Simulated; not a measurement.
# Ni3Se2Pb2, HSE06: a self-consistent calculation at fixed positions

Program: an electronic-structure code (development build), plane waves with its own PAW datasets. The cell is strained, with displaced atoms. It was generated, and needn't be a real material.

## Input

Lengths are in Å, energies in eV and positions fractional. Keys for the starting density, mixing and convergence are left out.

```yaml
crystal:
  lattice:
    - [2.87774, 4.930209, 0.03486]
    - [-2.881561, 4.932415, 0.002852]
    - [0.028411, -3.269081, 4.821924]
  atoms:
    - { symbol: Ni, position: [0.003328, 0.000933, 0.50245] }
    - { symbol: Ni, position: [0.477059, 0.997588, 0.483278] }
    - { symbol: Ni, position: [0.005355, 0.488995, 0.503617] }
    - { symbol: Se, position: [0.288882, 0.280871, 0.847814] }
    - { symbol: Se, position: [0.70592, 0.714717, 0.142104] }
    - { symbol: Pb, position: [0.502501, 0.513746, 0.506723] }
    - { symbol: Pb, position: [0.984009, 0.996403, 0.988523] }
kpoints:
  mp_grid: { grid: [2, 2, 2], shift: [0, 0, 0] }
magnetization:
  spin_polarized: false
scf:
  occupations: { method: fermi_dirac }
hamiltonian:
  pseudopotentials: { kind: paw }
  xc: hse06
basis:
  ecutwfc: 420
```

## Result

The hybrid ran on the mesh above. Its free energy and density were then corrected to a 4×4×4 mesh, by adding the change that a PBE run showed between the two meshes.

- Free energy: -52276.0789 eV per cell, -7468.0113 eV per atom (its zero depends on the PAW datasets)
- Valence electrons: 114
- k-points at the start of the run: 8
- Spin: not polarised

Electrons near each atom are the smooth valence density's integral over a sphere (radii in Å: Ni 1.38, Se 1.40, Pb 1.40). The spheres may overlap, only waves up to 11 Å⁻¹ are summed, and the values aren't ionic charges.

| Atom | Electrons |
|---|---|
| Ni 1 | 17.63 |
| Ni 2 | 17.71 |
| Ni 3 | 17.64 |
| Se 4 | 15.17 |
| Se 5 | 15.10 |
| Pb 6 | 11.93 |
| Pb 7 | 11.85 |

Long-wave Fourier components of the smooth valence density, as its integral over the cell times exp(-iG·r), in electrons:

| h k l | d, Å | Re | Im |
|---|---|---|---|
| 0 0 1 | 4.834 | -31.8 | 0.65 |
| 1 0 0 | 4.722 | 9.14 | -2.07 |
| 0 1 0 | 4.697 | 10.5 | 0.11 |
| 1 1 -1 | 4.658 | 11.1 | 3.12 |
| 0 1 -1 | 4.114 | -19.3 | 2.16 |
| 1 1 0 | 4.092 | -18.8 | -3.90 |
| 1 0 -1 | 4.075 | -19.8 | 1.75 |
| 1 0 1 | 2.948 | 13.7 | 6.09 |
| 0 1 1 | 2.922 | 15.0 | -0.33 |
| 1 1 -2 | 2.910 | 15.4 | -1.15 |
| 1 -1 0 | 2.880 | 22.0 | 0.56 |
| 1 2 -1 | 2.856 | 21.7 | -0.77 |
| 2 1 -1 | 2.854 | 21.8 | -1.02 |
| 0 1 -2 | 2.512 | -4.85 | -3.40 |

This state isn't known to be the ground state.
